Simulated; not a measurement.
# Yb2S2Se6Nb2, r2SCAN: a self-consistent calculation at fixed positions

Program: an electronic-structure code (development build), plane waves with its own PAW datasets. The cell is a stack of two films. It was generated, and needn't be a real material.

## Input

Lengths are in Å, energies in eV and positions fractional. Keys for the starting density, mixing and convergence are left out.

```yaml
crystal:
  lattice:
    - [4.20158, -0.057341, 0.008297]
    - [0.068426, -5.022889, 0.006108]
    - [0.025788, -0.015909, 13.278734]
  atoms:
    - { symbol: Yb, position: [0.738661, 0.54818, 0.073091] }
    - { symbol: Yb, position: [0.240039, 0.021206, 0.25123] }
    - { symbol: S, position: [0.723132, 0.018396, 0.087835] }
    - { symbol: S, position: [0.222745, 0.532401, 0.230511] }
    - { symbol: Se, position: [0.870209, 0.518854, 0.559084] }
    - { symbol: Se, position: [0.839472, 0.578251, 0.894042] }
    - { symbol: Se, position: [0.292066, 0.077152, 0.568151] }
    - { symbol: Se, position: [0.293673, 0.094828, 0.878154] }
    - { symbol: Se, position: [0.816872, 0.073659, 0.388698] }
    - { symbol: Se, position: [0.803134, 0.063712, 0.722854] }
    - { symbol: Nb, position: [0.37322, 0.5432, 0.391084] }
    - { symbol: Nb, position: [0.323875, 0.547091, 0.719004] }
kpoints:
  mp_grid: { grid: [4, 4, 2], shift: [0.0, 0.5, 0.5] }
magnetization:
  spin_polarized: false
scf:
  occupations: { method: fermi_dirac }
  lower_state_search: standard
hamiltonian:
  pseudopotentials: { kind: paw }
  xc: r2scan
basis:
  ecutwfc: 500
```

## Result

- Free energy: -71422.5849 eV per cell, -5951.8821 eV per atom (its zero depends on the PAW datasets)
- Energy extrapolated to zero smearing: -71422.3501 eV per cell
- Valence electrons: 182
- k-points at the start of the run: 16
- Spin: not polarised

Electrons near each atom are the smooth valence density's integral over a sphere (radii in Å: Yb 1.40, S 1.32, Se 1.40, Nb 1.40). The spheres may overlap, only waves up to 11 Å⁻¹ are summed, and the values aren't ionic charges.

| Atom | Electrons |
|---|---|
| Yb 1 | 22.27 |
| Yb 2 | 22.25 |
| S 3 | 5.46 |
| S 4 | 5.71 |
| Se 5 | 14.93 |
| Se 6 | 15.04 |
| Se 7 | 14.78 |
| Se 8 | 14.67 |
| Se 9 | 15.08 |
| Se 10 | 14.71 |
| Nb 11 | 11.14 |
| Nb 12 | 10.78 |

Long-wave Fourier components of the smooth valence density, as its integral over the cell times exp(-iG·r), in electrons:

| h k l | d, Å | Re | Im |
|---|---|---|---|
| 0 0 1 | 13.279 | -5.49 | -0.17 |
| 0 0 2 | 6.639 | -6.03 | 1.39 |
| 0 1 0 | 5.021 | 4.75 | -8.19 |
| 0 1 1 | 4.700 | -12.1 | 3.96 |
| 0 1 -1 | 4.693 | -20.2 | 19.7 |
| 0 0 3 | 4.426 | 1.19 | 7.84 |
| 1 0 0 | 4.200 | 8.05 | 5.40 |
| 0 1 2 | 4.010 | -26.7 | 19.1 |
| 1 0 1 | 4.009 | -12.6 | 21.1 |
| 0 1 -2 | 4.000 | -36.3 | -8.71 |
| 1 0 -1 | 4.000 | 6.23 | 14.0 |
| 1 0 2 | 3.556 | 13.6 | 31.9 |
| 1 0 -2 | 3.543 | -9.39 | 30.5 |
| 0 1 3 | 3.324 | 6.62 | 19.7 |

This state isn't known to be the ground state.
